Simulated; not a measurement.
# ZrN, a composed functional: a self-consistent calculation at fixed positions

Program: an electronic-structure code (development build), plane waves with its own PAW datasets. The cell is a known structure type with other elements put in, at an estimated volume. It was generated, and needn't be a real material.

## Input

Lengths are in Å, energies in eV and positions fractional. Keys for the starting density, mixing and convergence are left out.

```yaml
crystal:
  lattice:
    - [0.0, 2.227387, 2.227387]
    - [2.227387, 0.0, 2.227387]
    - [2.227387, 2.227387, 0.0]
  atoms:
    - { symbol: Zr, position: [0.0, 0.0, 0.0] }
    - { symbol: "N", position: [0.5, 0.5, 0.5] }
kpoints:
  mp_grid: { grid: [7, 7, 7], shift: [0.0, 0.0, 0.0] }
magnetization:
  spin_polarized: false
scf:
  occupations: { method: methfessel_paxton, width: 0.0221 }
  lower_state_search: "off"
hamiltonian:
  pseudopotentials: { kind: paw }
  xc: { exchange: r2scan, correlation: pbe }
basis:
  ecutwfc: 500
```

## Result

- Free energy: -4583.2979 eV per cell, -2291.6490 eV per atom (its zero depends on the PAW datasets)
- Energy extrapolated to zero smearing: -4583.2979 eV per cell
- Valence electrons: 17
- k-points at the start of the run: 20
- Spin: not polarised

Electrons near each atom are the smooth valence density's integral over a sphere (radii in Å: Zr 1.40, N 1.02). The spheres may overlap, only waves up to 11 Å⁻¹ are summed, and the values aren't ionic charges.

| Atom | Electrons |
|---|---|
| Zr 1 | 10.57 |
| N 2 | 5.16 |

Long-wave Fourier components of the smooth valence density, as its integral over the cell times exp(-iG·r), in electrons:

| h k l | d, Å | Re | Im |
|---|---|---|---|
| 0 0 1 | 2.572 | 1.85 | 0.00 |
| 0 1 0 | 2.572 | 1.85 | 0.00 |
| 1 0 0 | 2.572 | 1.85 | 0.00 |
| 1 1 1 | 2.572 | 1.85 | 0.00 |
| 0 1 1 | 2.227 | 6.42 | 0.00 |
| 1 0 1 | 2.227 | 6.42 | 0.00 |
| 1 1 0 | 2.227 | 6.42 | 0.00 |
| 0 1 -1 | 1.575 | 2.86 | 0.00 |
| 1 0 -1 | 1.575 | 2.86 | 0.00 |
| 1 1 2 | 1.575 | 2.86 | 0.00 |
| 1 2 1 | 1.575 | 2.86 | 0.00 |
| 1 -1 0 | 1.575 | 2.86 | 0.00 |
| 2 1 1 | 1.575 | 2.86 | 0.00 |
| 0 1 2 | 1.343 | 0.16 | 0.00 |

This state isn't known to be the ground state.
